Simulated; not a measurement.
# Cs2N2Sn2Te6, r2SCAN: a self-consistent calculation at fixed positions

Program: an electronic-structure code (development build), plane waves with its own PAW datasets. The cell is a known structure type with other elements put in, at an estimated volume. It was generated, and needn't be a real material.

## Input

Lengths are in Å, energies in eV and positions fractional. Keys for the starting density, mixing and convergence are left out.

```yaml
crystal:
  lattice:
    - [4.411091, 0.0, 0.0]
    - [2.205546, -8.078528, 0.0]
    - [0.0, 0.0, -11.543786]
  atoms:
    - { symbol: Cs, position: [0.74648, 0.50704, 0.25] }
    - { symbol: Cs, position: [0.25352, 0.49296, 0.75] }
    - { symbol: "N", position: [0.0, 0.0, 0.5] }
    - { symbol: "N", position: [0.0, 0.0, 0.0] }
    - { symbol: Sn, position: [0.4604, 0.0792, 0.25] }
    - { symbol: Sn, position: [0.5396, 0.9208, 0.75] }
    - { symbol: Te, position: [0.37369, 0.25262, 0.44882] }
    - { symbol: Te, position: [0.62631, 0.74738, 0.94882] }
    - { symbol: Te, position: [0.62631, 0.74738, 0.55118] }
    - { symbol: Te, position: [0.37369, 0.25262, 0.05118] }
    - { symbol: Te, position: [0.0644, 0.8712, 0.25] }
    - { symbol: Te, position: [0.9356, 0.1288, 0.75] }
kpoints:
  mp_grid: { grid: [4, 3, 2], shift: [0.0, 0.5, 0.5] }
magnetization:
  spin_polarized: false
scf:
  occupations: { method: fermi_dirac }
  lower_state_search: "off"
hamiltonian:
  pseudopotentials: { kind: paw }
  xc: r2scan
basis:
  ecutwfc: 500
```

## Result

- Free energy: -66180.5670 eV per cell, -5515.0473 eV per atom (its zero depends on the PAW datasets)
- Energy extrapolated to zero smearing: -66180.4051 eV per cell
- Valence electrons: 152
- k-points at the start of the run: 7
- Spin: not polarised

Electrons near each atom are the smooth valence density's integral over a sphere (radii in Å: Cs 1.40, N 1.02, Sn 1.40, Te 1.40). The spheres may overlap, only waves up to 11 Å⁻¹ are summed, and the values aren't ionic charges.

| Atom | Electrons |
|---|---|
| Cs 1 | 6.70 |
| Cs 2 | 6.70 |
| N 3 | 4.15 |
| N 4 | 4.15 |
| Sn 5 | 12.28 |
| Sn 6 | 12.28 |
| Te 7 | 14.03 |
| Te 8 | 14.03 |
| Te 9 | 14.03 |
| Te 10 | 14.03 |
| Te 11 | 14.08 |
| Te 12 | 14.08 |

Long-wave Fourier components of the smooth valence density, as its integral over the cell times exp(-iG·r), in electrons:

| h k l | d, Å | Re | Im |
|---|---|---|---|
| 0 1 0 | 8.079 | 36.3 | 0.00 |
| 0 1 1 | 6.619 | -8.52 | 0.00 |
| 0 1 -1 | 6.619 | 8.52 | 0.00 |
| 0 0 2 | 5.772 | -10.3 | 0.00 |
| 0 1 2 | 4.696 | -17.3 | 0.00 |
| 0 1 -2 | 4.696 | -17.3 | 0.00 |
| 1 0 0 | 4.255 | -23.3 | 0.00 |
| 1 1 0 | 4.255 | -23.3 | 0.00 |
| 0 2 0 | 4.039 | -19.4 | 0.00 |
| 1 0 1 | 3.993 | -15.2 | 0.00 |
| 1 0 -1 | 3.993 | 15.2 | 0.00 |
| 1 1 1 | 3.993 | 15.2 | 0.00 |
| 1 1 -1 | 3.993 | -15.2 | 0.00 |
| 0 2 1 | 3.813 | 6.10 | 0.00 |

This state isn't known to be the ground state.
